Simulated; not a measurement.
# RhRu, PBE: a self-consistent calculation at fixed positions

Program: an electronic-structure code (development build), plane waves with its own PAW datasets. The cell is a known structure type with other elements put in, then strained and with its atoms displaced. It was generated, and needn't be a real material.

## Input

Lengths are in Å, energies in eV and positions fractional. Keys for the starting density, mixing and convergence are left out.

```yaml
crystal:
  lattice:
    - [3.107223, -0.004874, -0.019746]
    - [-0.004874, 3.083612, -0.006228]
    - [-0.019746, -0.006228, 3.107552]
  atoms:
    - { symbol: Rh, position: [0.497868, 0.50267, 0.543427] }
    - { symbol: Ru, position: [0.008852, 0.013026, 0.959135] }
kpoints:
  mp_grid: { grid: [6, 6, 6], shift: [0.5, 0.5, 0.5] }
magnetization:
  spin_polarized: false
scf:
  occupations: { method: gaussian, width: 0.133 }
  lower_state_search: "off"
hamiltonian:
  pseudopotentials: { kind: paw }
  xc: pbe
basis:
  ecutwfc: 420
```

## Result

- Free energy: -12280.3803 eV per cell, -6140.1901 eV per atom (its zero depends on the PAW datasets)
- Energy extrapolated to zero smearing: -12280.3592 eV per cell
- Valence electrons: 33
- k-points at the start of the run: 108
- Spin: not polarised

Electrons near each atom are the smooth valence density's integral over a sphere (radii in Å: Rh 1.40, Ru 1.40). The spheres may overlap, only waves up to 11 Å⁻¹ are summed, and the values aren't ionic charges.

| Atom | Electrons |
|---|---|
| Rh 1 | 16.40 |
| Ru 2 | 15.14 |

Long-wave Fourier components of the smooth valence density, as its integral over the cell times exp(-iG·r), in electrons:

| h k l | d, Å | Re | Im |
|---|---|---|---|
| 0 0 1 | 3.107 | -0.99 | 5.53 |
| 1 0 0 | 3.107 | -1.09 | -0.71 |
| 0 1 0 | 3.084 | -1.11 | -0.63 |
| 1 0 -1 | 2.211 | 13.7 | 0.11 |
| 0 1 -1 | 2.193 | 13.6 | -0.28 |
| 1 -1 0 | 2.192 | 14.2 | 0.40 |
| 1 1 0 | 2.185 | 14.1 | -0.93 |
| 0 1 1 | 2.184 | 13.7 | -1.01 |
| 1 0 1 | 2.183 | 13.7 | -0.62 |
| 1 1 -1 | 1.798 | -0.96 | -3.29 |
| 1 -1 -1 | 1.796 | -0.68 | -2.73 |
| 1 -1 1 | 1.786 | -0.82 | 2.62 |
| 1 1 1 | 1.778 | -0.62 | 2.03 |
| 0 0 2 | 1.554 | 6.49 | -0.48 |

This state isn't known to be the ground state.
